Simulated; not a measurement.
# Cu2As2O7, r2SCAN +U: a self-consistent calculation at fixed positions

Program: an electronic-structure code (development build), plane waves with its own PAW datasets. The cell matches entry 4505378 of the Crystallography Open Database, at 0.995 times its volume per atom.

## Input

Lengths are in Å, energies in eV and positions fractional. Keys for the starting density, mixing and convergence are left out.

```yaml
crystal:
  lattice:
    - [3.54330782, 4.1318043, 0.0]
    - [3.54330782, -4.1318043, 0.0]
    - [1.67804853, 0.0, -4.55931529]
  atoms:
    - { symbol: Cu, position: [0.314, 0.686, 0.5] }
    - { symbol: Cu, position: [0.686, 0.314, 0.5] }
    - { symbol: As, position: [0.204, 0.204, 0.095] }
    - { symbol: As, position: [0.796, 0.796, 0.905] }
    - { symbol: O, position: [0.0, 0.0, 0.0] }
    - { symbol: O, position: [0.397, 0.397, 0.762] }
    - { symbol: O, position: [0.603, 0.603, 0.238] }
    - { symbol: O, position: [0.39, 0.06, 0.303] }
    - { symbol: O, position: [0.94, 0.61, 0.697] }
    - { symbol: O, position: [0.61, 0.94, 0.697] }
    - { symbol: O, position: [0.06, 0.39, 0.303] }
kpoints:
  mp_grid: { grid: [4, 4, 4], shift: [0.5, 0.5, 0.0] }
magnetization:
  spin_polarized: true
scf:
  occupations: { method: fermi_dirac }
hamiltonian:
  pseudopotentials: { kind: paw }
  xc: r2scan
  hubbard:
    projectors: all-electron-ortho-atomic
    sites: [{ species: Cu, l: d, u_eff: 6.9 }]
basis:
  ecutwfc: 500
```

## Result

- Free energy: -26963.0119 eV per cell, -2451.1829 eV per atom (its zero depends on the PAW datasets)
- Energy extrapolated to zero smearing: -26963.0119 eV per cell
- Valence electrons: 110
- k-points at the start of the run: 32 (the crystal's symmetry wasn't imposed)
- Spin: collinear
- Total spin moment of the cell: about 0.0 μB

Electrons near each atom are the smooth valence density's integral over a sphere (radii in Å: Cu 1.40, As 1.40, O 0.95). The spheres may overlap, only waves up to 11 Å⁻¹ are summed, and the values aren't ionic charges. The spin moments are the program's own, from other spheres that don't overlap.

| Atom | Electrons | Spin moment, μB |
|---|---|---|
| Cu 1 | 18.72 | -0.81 |
| Cu 2 | 18.72 | 0.81 |
| As 3 | 16.42 | 0.00 |
| As 4 | 16.42 | 0.00 |
| O 5 | 6.03 | 0.00 |
| O 6 | 5.84 | 0.00 |
| O 7 | 5.84 | 0.00 |
| O 8 | 5.74 | -0.04 |
| O 9 | 5.74 | -0.04 |
| O 10 | 5.74 | 0.04 |
| O 11 | 5.74 | 0.04 |

Long-wave Fourier components of the smooth valence density, as its integral over the cell times exp(-iG·r), in electrons:

| h k l | d, Å | Re | Im |
|---|---|---|---|
| 0 1 0 | 5.181 | -7.76 | 0.00 |
| 1 0 0 | 5.181 | -7.76 | 0.00 |
| 0 0 1 | 4.559 | -14.1 | 0.00 |
| 1 -1 0 | 4.132 | 6.17 | 0.00 |
| 0 1 1 | 3.998 | 5.87 | 0.00 |
| 1 0 1 | 3.998 | 5.87 | 0.00 |
| 1 1 0 | 3.325 | 1.72 | 0.00 |
| 1 1 1 | 3.280 | -54.0 | 0.00 |
| 1 -1 1 | 3.062 | 44.4 | 0.00 |
| 1 -1 -1 | 3.062 | 44.4 | 0.00 |
| 0 1 -1 | 3.041 | 33.1 | 0.00 |
| 1 0 -1 | 3.041 | 33.1 | 0.00 |
| 0 2 0 | 2.591 | -20.0 | 0.00 |
| 2 0 0 | 2.591 | -20.0 | 0.00 |

This state isn't known to be the ground state.
